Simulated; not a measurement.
# CrCl2Li, r2SCAN: a self-consistent calculation at fixed positions

Program: an electronic-structure code (development build), plane waves with its own PAW datasets. The cell is a known structure type with other elements put in, then strained and with its atoms displaced. It was generated, and needn't be a real material.

## Input

Lengths are in Å, energies in eV and positions fractional. Keys for the starting density, mixing and convergence are left out.

```yaml
crystal:
  lattice:
    - [1.752238, 3.04209, 0.032244]
    - [-1.782098, 3.05933, 0.036017]
    - [-0.006572, 0.068649, 6.173778]
  atoms:
    - { symbol: Cr, position: [0.944789, 0.024302, 0.990978] }
    - { symbol: Cl, position: [0.325126, 0.317817, 0.225903] }
    - { symbol: Cl, position: [0.574117, 0.722048, 0.781398] }
    - { symbol: Li, position: [0.97333, 0.043286, 0.505729] }
kpoints:
  mp_grid: { grid: [6, 6, 3], shift: [0.5, 0.5, 0.5] }
magnetization:
  spin_polarized: false
scf:
  occupations: { method: fermi_dirac }
  lower_state_search: "off"
hamiltonian:
  pseudopotentials: { kind: paw }
  xc: r2scan
basis:
  ecutwfc: 500
```

## Result

- Free energy: -5757.0437 eV per cell, -1439.2609 eV per atom (its zero depends on the PAW datasets)
- Energy extrapolated to zero smearing: -5756.9694 eV per cell
- Valence electrons: 31
- k-points at the start of the run: 54
- Spin: not polarised

Electrons near each atom are the smooth valence density's integral over a sphere (radii in Å: Cr 1.40, Cl 1.28, Li 1.40). The spheres may overlap, only waves up to 11 Å⁻¹ are summed, and the values aren't ionic charges.

| Atom | Electrons |
|---|---|
| Cr 1 | 13.40 |
| Cl 2 | 6.34 |
| Cl 3 | 6.39 |
| Li 4 | 2.56 |

Long-wave Fourier components of the smooth valence density, as its integral over the cell times exp(-iG·r), in electrons:

| h k l | d, Å | Re | Im |
|---|---|---|---|
| 0 0 1 | 6.173 | 12.2 | 0.76 |
| 0 0 2 | 3.086 | 4.48 | 1.31 |
| 0 1 0 | 3.071 | 9.19 | -1.70 |
| 1 1 0 | 3.050 | 7.98 | 1.02 |
| 1 0 0 | 3.045 | 5.97 | 1.97 |
| 0 1 1 | 2.764 | 1.21 | 0.59 |
| 1 1 1 | 2.759 | 11.8 | 3.33 |
| 1 0 1 | 2.741 | 1.76 | 1.88 |
| 0 1 -1 | 2.736 | 12.4 | -2.01 |
| 1 0 -1 | 2.721 | 10.0 | 3.31 |
| 1 1 -1 | 2.711 | 1.49 | 0.11 |
| 1 1 2 | 2.194 | 11.2 | 2.33 |
| 0 1 2 | 2.191 | 8.70 | -0.78 |
| 1 0 2 | 2.178 | 9.67 | 3.86 |

This state isn't known to be the ground state.
